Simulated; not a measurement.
# CoNd, PBE: a self-consistent calculation at fixed positions

Program: an electronic-structure code (development build), plane waves with its own PAW datasets. The cell is a known structure type with other elements put in, then strained and with its atoms displaced. It was generated, and needn't be a real material.

## Input

Lengths are in Å, energies in eV and positions fractional. Keys for the starting density, mixing and convergence are left out.

```yaml
crystal:
  lattice:
    - [3.756308, 0.001167, 0.002725]
    - [0.001167, 3.761873, -0.00934]
    - [0.002725, -0.00934, 3.790794]
  atoms:
    - { symbol: Co, position: [0.998895, 0.000418, 0.007105] }
    - { symbol: Nd, position: [0.494072, 0.497513, 0.489678] }
kpoints:
  mp_grid: { grid: [5, 5, 5], shift: [0.5, 0.5, 0.5] }
magnetization:
  spin_polarized: false
scf:
  occupations: { method: fermi_dirac }
  lower_state_search: "off"
hamiltonian:
  pseudopotentials: { kind: paw }
  xc: pbe
basis:
  ecutwfc: 420
```

## Result

- Free energy: -12454.7305 eV per cell, -6227.3652 eV per atom (its zero depends on the PAW datasets)
- Energy extrapolated to zero smearing: -12454.4129 eV per cell
- Valence electrons: 31
- k-points at the start of the run: 63
- Spin: not polarised

Electrons near each atom are the smooth valence density's integral over a sphere (radii in Å: Co 1.39, Nd 1.40). The spheres may overlap, only waves up to 11 Å⁻¹ are summed, and the values aren't ionic charges.

| Atom | Electrons |
|---|---|
| Co 1 | 16.16 |
| Nd 2 | 11.44 |

Long-wave Fourier components of the smooth valence density, as its integral over the cell times exp(-iG·r), in electrons:

| h k l | d, Å | Re | Im |
|---|---|---|---|
| 0 0 1 | 3.791 | 5.64 | -1.18 |
| 0 1 0 | 3.762 | 5.65 | -0.17 |
| 1 0 0 | 3.756 | 5.66 | -0.22 |
| 0 1 -1 | 2.677 | 17.4 | 0.22 |
| 1 0 1 | 2.670 | 17.3 | 0.12 |
| 1 0 -1 | 2.666 | 17.3 | 0.46 |
| 0 1 1 | 2.664 | 17.3 | -0.12 |
| 1 1 0 | 2.659 | 17.3 | 0.34 |
| 1 -1 0 | 2.657 | 17.3 | 0.23 |
| 1 -1 1 | 2.180 | 6.27 | -0.70 |
| 1 1 -1 | 2.179 | 6.25 | 0.55 |
| 1 1 1 | 2.174 | 6.28 | -0.87 |
| 1 -1 -1 | 2.171 | 6.25 | 0.72 |
| 0 0 2 | 1.895 | 11.8 | -0.46 |

This state isn't known to be the ground state.
